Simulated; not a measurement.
# As4Cl2, r2SCAN: a self-consistent calculation at fixed positions

Program: an electronic-structure code (development build), plane waves with its own PAW datasets. The cell is a known structure type with other elements put in, at an estimated volume. It was generated, and needn't be a real material.

## Input

Lengths are in Å, energies in eV and positions fractional. Keys for the starting density, mixing and convergence are left out.

```yaml
crystal:
  lattice:
    - [0.0, 4.171537, 4.171537]
    - [4.171537, 0.0, 4.171537]
    - [4.171537, 4.171537, 0.0]
  atoms:
    - { symbol: As, position: [0.625, 0.625, 0.625] }
    - { symbol: As, position: [0.125, 0.625, 0.625] }
    - { symbol: As, position: [0.625, 0.625, 0.125] }
    - { symbol: As, position: [0.625, 0.125, 0.625] }
    - { symbol: Cl, position: [0.0, 0.0, 0.0] }
    - { symbol: Cl, position: [0.25, 0.25, 0.25] }
kpoints:
  mp_grid: { grid: [4, 4, 4], shift: [0.0, 0.0, 0.0] }
magnetization:
  spin_polarized: false
scf:
  occupations: { method: fermi_dirac }
  lower_state_search: "off"
hamiltonian:
  pseudopotentials: { kind: paw }
  xc: r2scan
basis:
  ecutwfc: 500
```

## Result

- Free energy: -21622.2817 eV per cell, -3603.7136 eV per atom (its zero depends on the PAW datasets)
- Energy extrapolated to zero smearing: -21622.1781 eV per cell
- Valence electrons: 74
- k-points at the start of the run: 8
- Spin: not polarised

Electrons near each atom are the smooth valence density's integral over a sphere (radii in Å: As 1.40, Cl 1.28). The spheres may overlap, only waves up to 11 Å⁻¹ are summed, and the values aren't ionic charges.

| Atom | Electrons |
|---|---|
| As 1 | 13.55 |
| As 2 | 13.55 |
| As 3 | 13.55 |
| As 4 | 13.55 |
| Cl 5 | 6.08 |
| Cl 6 | 6.08 |

Long-wave Fourier components of the smooth valence density, as its integral over the cell times exp(-iG·r), in electrons:

| h k l | d, Å | Re | Im |
|---|---|---|---|
| 0 0 1 | 4.817 | -12.1 | 12.1 |
| 0 1 0 | 4.817 | -12.1 | 12.1 |
| 1 0 0 | 4.817 | -12.1 | 12.1 |
| 1 1 1 | 4.817 | -12.1 | -12.1 |
| 0 1 -1 | 2.950 | 6.97 | 0.00 |
| 1 0 -1 | 2.950 | 6.97 | 0.00 |
| 1 1 2 | 2.950 | 6.97 | 0.00 |
| 1 2 1 | 2.950 | 6.97 | 0.00 |
| 1 -1 0 | 2.950 | 6.97 | 0.00 |
| 2 1 1 | 2.950 | 6.97 | 0.00 |
| 0 1 2 | 2.515 | 14.9 | 14.9 |
| 0 2 1 | 2.515 | 14.9 | 14.9 |
| 1 0 2 | 2.515 | 14.9 | 14.9 |
| 1 1 -1 | 2.515 | 14.9 | -14.9 |

This state isn't known to be the ground state.
